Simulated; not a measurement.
# Er2S4Tl2, PBE: a self-consistent calculation at fixed positions

Program: an electronic-structure code (development build), plane waves with its own PAW datasets. The cell is strained, with displaced atoms. It was generated, and needn't be a real material.

## Input

Lengths are in Å, energies in eV and positions fractional. Keys for the starting density, mixing and convergence are left out.

```yaml
crystal:
  lattice:
    - [6.202115, 3.677463, 0.111134]
    - [-1.965653, 3.50128, -0.043446]
    - [0.095096, -2.374019, 7.250717]
  atoms:
    - { symbol: Er, position: [0.982802, 0.094794, 0.011323] }
    - { symbol: Er, position: [0.498248, 0.488595, 0.029448] }
    - { symbol: S, position: [0.18227, 0.455208, 0.830965] }
    - { symbol: S, position: [0.631217, 0.894235, 0.815643] }
    - { symbol: S, position: [0.3648, 0.066666, 0.181891] }
    - { symbol: S, position: [0.892503, 0.592378, 0.251271] }
    - { symbol: Tl, position: [0.263031, 0.810195, 0.506126] }
    - { symbol: Tl, position: [0.784897, 0.248857, 0.500079] }
kpoints:
  mp_grid: { grid: [3, 5, 3], shift: [0.0, 0.5, 0.5] }
magnetization:
  spin_polarized: false
scf:
  occupations: { method: fermi_dirac }
  lower_state_search: "off"
hamiltonian:
  pseudopotentials: { kind: paw }
  xc: pbe
basis:
  ecutwfc: 420
```

## Result

- Free energy: -50677.9237 eV per cell, -6334.7405 eV per atom (its zero depends on the PAW datasets)
- Energy extrapolated to zero smearing: -50677.3552 eV per cell
- Valence electrons: 94
- k-points at the start of the run: 23
- Spin: not polarised

Electrons near each atom are the smooth valence density's integral over a sphere (radii in Å: Er 1.40, S 1.32, Tl 1.40). The spheres may overlap, only waves up to 11 Å⁻¹ are summed, and the values aren't ionic charges.

| Atom | Electrons |
|---|---|
| Er 1 | 19.99 |
| Er 2 | 20.09 |
| S 3 | 5.31 |
| S 4 | 5.27 |
| S 5 | 5.38 |
| S 6 | 5.38 |
| Tl 7 | 11.15 |
| Tl 8 | 11.17 |

Long-wave Fourier components of the smooth valence density, as its integral over the cell times exp(-iG·r), in electrons:

| h k l | d, Å | Re | Im |
|---|---|---|---|
| 0 0 1 | 7.243 | 23.8 | -5.24 |
| 1 0 0 | 7.146 | 0.60 | 0.09 |
| 1 0 -1 | 5.461 | -3.74 | -0.18 |
| 1 0 1 | 4.781 | -2.03 | -0.13 |
| 0 1 -1 | 3.890 | -3.21 | -12.0 |
| 0 1 0 | 3.845 | 0.04 | -9.37 |
| 0 0 2 | 3.622 | 37.4 | -5.84 |
| 2 0 0 | 3.573 | 14.0 | 9.35 |
| 1 1 -1 | 3.499 | 15.3 | 2.40 |
| 1 0 -2 | 3.418 | 2.98 | -3.80 |
| 1 -1 0 | 3.409 | 9.59 | 8.94 |
| 2 0 -1 | 3.387 | 32.6 | 4.66 |
| 1 1 0 | 3.364 | 32.4 | -9.74 |
| 1 -1 1 | 3.341 | 30.4 | 8.44 |

This state isn't known to be the ground state.
